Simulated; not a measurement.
# NiC, PBE0: a self-consistent calculation at fixed positions

Program: an electronic-structure code (development build), plane waves with its own PAW datasets. The cell is a known structure type with other elements put in, at an estimated volume. It was generated, and needn't be a real material.

## Input

Lengths are in Å, energies in eV and positions fractional. Keys for the starting density, mixing and convergence are left out.

```yaml
crystal:
  lattice:
    - [3.199479, 0.0, 0.0]
    - [0.0, 3.199479, 0.0]
    - [0.0, 0.0, 3.199479]
  atoms:
    - { symbol: Ni, position: [0.0, 0.0, 0.0] }
    - { symbol: C, position: [0.5, 0.5, 0.5] }
kpoints:
  mp_grid: { grid: [4, 4, 4], shift: [0, 0, 0] }
magnetization:
  spin_polarized: false
scf:
  occupations: { method: gaussian, width: 0.1037 }
hamiltonian:
  pseudopotentials: { kind: paw }
  xc: pbe0
basis:
  ecutwfc: 420
```

## Result

The hybrid ran on the mesh above. Its free energy and density were then corrected to a 6×6×6 mesh, by adding the change that a PBE run showed between the two meshes.

- Free energy: -6081.3173 eV per cell, -3040.6587 eV per atom (its zero depends on the PAW datasets)
- Valence electrons: 22
- k-points at the start of the run: 10
- Spin: not polarised

Electrons near each atom are the smooth valence density's integral over a sphere (radii in Å: Ni 1.38, C 1.06). The spheres may overlap, only waves up to 11 Å⁻¹ are summed, and the values aren't ionic charges.

| Atom | Electrons |
|---|---|
| Ni 1 | 16.94 |
| C 2 | 2.92 |

Long-wave Fourier components of the smooth valence density, as its integral over the cell times exp(-iG·r), in electrons:

| h k l | d, Å | Re | Im |
|---|---|---|---|
| 0 0 1 | 3.200 | 11.7 | 0.00 |
| 0 1 0 | 3.200 | 11.7 | 0.00 |
| 1 0 0 | 3.200 | 11.7 | 0.00 |
| 0 1 1 | 2.262 | 12.9 | 0.00 |
| 0 1 -1 | 2.262 | 12.9 | 0.00 |
| 1 0 1 | 2.262 | 12.9 | 0.00 |
| 1 0 -1 | 2.262 | 12.9 | 0.00 |
| 1 1 0 | 2.262 | 12.9 | 0.00 |
| 1 -1 0 | 2.262 | 12.9 | 0.00 |
| 1 1 1 | 1.847 | 9.14 | 0.00 |
| 1 1 -1 | 1.847 | 9.14 | 0.00 |
| 1 -1 1 | 1.847 | 9.14 | 0.00 |
| 1 -1 -1 | 1.847 | 9.14 | 0.00 |
| 0 0 2 | 1.600 | 9.08 | 0.00 |

A later search on this cell and these settings reached a state 74 meV per atom lower, so the state above isn't the ground state.
